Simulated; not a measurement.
# O8La4NiLi, PBEsol: a self-consistent calculation at fixed positions

Program: an electronic-structure code (development build), plane waves with its own PAW datasets. The cell is a known structure type with other elements put in, then strained and with its atoms displaced. It was generated, and needn't be a real material.

## Input

Lengths are in Å, energies in eV and positions fractional. Keys for the starting density, mixing and convergence are left out.

```yaml
crystal:
  lattice:
    - [-5.707992, -0.022736, -0.002964]
    - [-0.022712, -5.676339, -0.022003]
    - [0.014559, 2.861972, 6.280433]
  atoms:
    - { symbol: O, position: [0.749631, 0.769305, 0.010244] }
    - { symbol: O, position: [0.243058, 0.253158, 0.011453] }
    - { symbol: O, position: [0.738049, 0.271381, 0.02654] }
    - { symbol: O, position: [0.256216, 0.759696, 0.005086] }
    - { symbol: La, position: [0.000244, 0.141653, 0.307251] }
    - { symbol: La, position: [0.999402, 0.848188, 0.697487] }
    - { symbol: La, position: [0.490213, 0.343338, 0.699478] }
    - { symbol: La, position: [0.490164, 0.672734, 0.309794] }
    - { symbol: Ni, position: [0.494538, 0.985037, 0.00158] }
    - { symbol: O, position: [0.727901, 0.996544, 0.495895] }
    - { symbol: O, position: [0.261318, 0.508054, 0.504343] }
    - { symbol: O, position: [0.265572, 0.992572, 0.493866] }
    - { symbol: O, position: [0.765353, 0.49785, 0.491725] }
    - { symbol: Li, position: [0.990403, 0.48045, 0.99201] }
kpoints:
  mp_grid: { grid: [3, 4, 3], shift: [0.0, 0.5, 0.0] }
magnetization:
  spin_polarized: false
scf:
  occupations: { method: fermi_dirac }
  lower_state_search: "off"
hamiltonian:
  pseudopotentials: { kind: paw }
  xc: pbesol
total_charge: -2
basis:
  ecutwfc: 420
```

## Result

- Free energy: -35136.3162 eV per cell, -2509.7369 eV per atom (its zero depends on the PAW datasets)
- Energy extrapolated to zero smearing: -35136.2627 eV per cell
- Valence electrons: 115
- k-points at the start of the run: 18
- Spin: not polarised

Electrons near each atom are the smooth valence density's integral over a sphere (radii in Å: O 0.95, La 1.40, Ni 1.38, Li 1.40). The spheres may overlap, only waves up to 11 Å⁻¹ are summed, and the values aren't ionic charges.

| Atom | Electrons |
|---|---|
| O 1 | 5.62 |
| O 2 | 5.60 |
| O 3 | 5.59 |
| O 4 | 5.64 |
| La 5 | 8.40 |
| La 6 | 8.38 |
| La 7 | 8.41 |
| La 8 | 8.56 |
| Ni 9 | 18.10 |
| O 10 | 5.77 |
| O 11 | 5.74 |
| O 12 | 5.80 |
| O 13 | 5.71 |
| Li 14 | 3.43 |

Long-wave Fourier components of the smooth valence density, as its integral over the cell times exp(-iG·r), in electrons:

| h k l | d, Å | Re | Im |
|---|---|---|---|
| 0 0 1 | 6.269 | 7.92 | -2.25 |
| 1 0 0 | 5.708 | -15.6 | -1.38 |
| 0 1 -1 | 5.186 | 13.3 | 1.66 |
| 0 1 0 | 5.156 | 15.2 | 2.45 |
| 1 0 -1 | 4.223 | -13.4 | -0.46 |
| 1 0 1 | 4.219 | -11.4 | 0.11 |
| 1 1 -1 | 3.853 | -1.89 | -1.71 |
| 1 1 0 | 3.839 | -4.99 | -2.50 |
| 1 -1 1 | 3.824 | -2.21 | 1.44 |
| 1 -1 0 | 3.813 | -6.03 | 1.36 |
| 0 1 -2 | 3.378 | 13.3 | 1.25 |
| 0 1 1 | 3.353 | 11.9 | -0.65 |
| 0 0 2 | 3.135 | 39.3 | -1.72 |
| 1 1 -2 | 2.914 | -31.7 | -2.74 |

This state isn't known to be the ground state.
